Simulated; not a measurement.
# Ba2YO6Re, a composed functional: a self-consistent calculation at fixed positions

Program: an electronic-structure code (development build), plane waves with its own PAW datasets. The cell matches entry 1525765 of the Crystallography Open Database, at 1.034 times its volume per atom.

## Input

Lengths are in Å, energies in eV and positions fractional. Keys for the starting density, mixing and convergence are left out.

```yaml
crystal:
  lattice:
    - [0.0, 4.18267293, 4.18267293]
    - [4.18267293, 0.0, 4.18267293]
    - [4.18267293, 4.18267293, 0.0]
  atoms:
    - { symbol: Ba, position: [0.25, 0.25, 0.25] }
    - { symbol: Ba, position: [0.75, 0.75, 0.75] }
    - { symbol: "Y", position: [0.5, 0.5, 0.5] }
    - { symbol: O, position: [0.75, 0.25, 0.25] }
    - { symbol: O, position: [0.25, 0.75, 0.25] }
    - { symbol: O, position: [0.25, 0.75, 0.75] }
    - { symbol: O, position: [0.75, 0.25, 0.75] }
    - { symbol: O, position: [0.25, 0.25, 0.75] }
    - { symbol: O, position: [0.75, 0.75, 0.25] }
    - { symbol: Re, position: [0.0, 0.0, 0.0] }
kpoints:
  mp_grid: { grid: [4, 4, 4], shift: [0.0, 0.0, 0.0] }
magnetization:
  spin_polarized: false
scf:
  occupations: { method: tetrahedron }
  lower_state_search: "off"
hamiltonian:
  pseudopotentials: { kind: paw }
  xc: { exchange: r2scan, correlation: pbesol }
basis:
  ecutwfc: 500
```

## Result

- Free energy: -30140.6569 eV per cell, -3014.0657 eV per atom (its zero depends on the PAW datasets)
- Valence electrons: 82
- k-points at the start of the run: 8
- Spin: not polarised

Electrons near each atom are the smooth valence density's integral over a sphere (radii in Å: Ba 1.40, Y 1.40, O 0.95, Re 1.40). The spheres may overlap, only waves up to 11 Å⁻¹ are summed, and the values aren't ionic charges.

| Atom | Electrons |
|---|---|
| Ba 1 | 7.36 |
| Ba 2 | 7.36 |
| Y 3 | 9.67 |
| O 4 | 5.74 |
| O 5 | 5.74 |
| O 6 | 5.74 |
| O 7 | 5.74 |
| O 8 | 5.74 |
| O 9 | 5.74 |
| Re 10 | 13.55 |

Long-wave Fourier components of the smooth valence density, as its integral over the cell times exp(-iG·r), in electrons:

| h k l | d, Å | Re | Im |
|---|---|---|---|
| 0 1 0 | 4.830 | 3.45 | 0.00 |
| 1 0 0 | 4.830 | 3.45 | 0.00 |
| 0 0 1 | 4.830 | 3.45 | 0.00 |
| 1 1 1 | 4.830 | 3.45 | 0.00 |
| 0 1 1 | 4.183 | 17.4 | 0.00 |
| 1 0 1 | 4.183 | 17.4 | 0.00 |
| 1 1 0 | 4.183 | 17.4 | 0.00 |
| 1 2 1 | 2.958 | 10.8 | 0.00 |
| 1 -1 0 | 2.958 | 10.8 | 0.00 |
| 2 1 1 | 2.958 | 10.8 | 0.00 |
| 0 1 -1 | 2.958 | 10.8 | 0.00 |
| 1 0 -1 | 2.958 | 10.8 | 0.00 |
| 1 1 2 | 2.958 | 10.8 | 0.00 |
| 0 2 1 | 2.522 | 2.27 | 0.00 |

This state isn't known to be the ground state.
